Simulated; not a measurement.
# Sn3Eu, r2SCANh: a self-consistent calculation at fixed positions

Program: an electronic-structure code (development build), plane waves with its own PAW datasets. The cell is a known structure type with other elements put in, then strained and with its atoms displaced. It was generated, and needn't be a real material.

## Input

Lengths are in Å, energies in eV and positions fractional. Keys for the starting density, mixing and convergence are left out.

```yaml
crystal:
  lattice:
    - [4.756103, 0.06332, 0.111448]
    - [0.06332, 4.657315, -0.08356]
    - [0.111448, -0.08356, 4.818241]
  atoms:
    - { symbol: Sn, position: [0.023873, 0.561602, 0.464068] }
    - { symbol: Sn, position: [0.535408, 0.952184, 0.501266] }
    - { symbol: Sn, position: [0.45097, 0.503995, 0.98039] }
    - { symbol: Eu, position: [0.065553, 0.982097, 0.062529], spin: 7.0 }
kpoints:
  mp_grid: { grid: [4, 4, 4], shift: [0, 0, 0] }
magnetization:
  spin_polarized: true
scf:
  occupations: { method: fermi_dirac, width: 0.0302 }
hamiltonian:
  pseudopotentials: { kind: paw }
  xc: r2scanh
basis:
  ecutwfc: 500
```

## Result

- Free energy: -26895.3285 eV per cell, -6723.8321 eV per atom (its zero depends on the PAW datasets)
- Energy extrapolated to zero smearing: -26895.3282 eV per cell
- Valence electrons: 59
- k-points at the start of the run: 36
- Spin: collinear
- Total spin moment of the cell: about 7.0 μB

Electrons near each atom are the smooth valence density's integral over a sphere (radii in Å: Sn 1.40, Eu 1.40). The spheres may overlap, only waves up to 11 Å⁻¹ are summed, and the values aren't ionic charges. The spin moments are the program's own, from other spheres that don't overlap.

| Atom | Electrons | Spin moment, μB |
|---|---|---|
| Sn 1 | 12.32 | 0.00 |
| Sn 2 | 12.25 | -0.02 |
| Sn 3 | 12.27 | 0.00 |
| Eu 4 | 15.01 | 6.77 |

Long-wave Fourier components of the smooth valence density, as its integral over the cell times exp(-iG·r), in electrons:

| h k l | d, Å | Re | Im |
|---|---|---|---|
| 0 0 1 | 4.812 | 1.37 | -6.12 |
| 1 0 0 | 4.751 | 1.74 | -7.83 |
| 0 1 0 | 4.654 | 2.39 | 9.02 |
| 1 0 1 | 3.464 | -1.02 | -14.5 |
| 0 1 -1 | 3.408 | -0.78 | -1.31 |
| 1 1 0 | 3.372 | 2.16 | 3.25 |
| 1 0 -1 | 3.304 | 2.21 | -0.47 |
| 0 1 1 | 3.286 | 1.59 | -7.71 |
| 1 -1 0 | 3.279 | 1.11 | -0.11 |
| 1 -1 1 | 2.786 | 25.6 | -4.31 |
| 1 1 1 | 2.771 | 28.7 | -4.58 |
| 1 1 -1 | 2.752 | 29.2 | -2.49 |
| 1 -1 -1 | 2.639 | 29.0 | -3.09 |
| 0 0 2 | 2.406 | 24.2 | -1.11 |

This state isn't known to be the ground state.
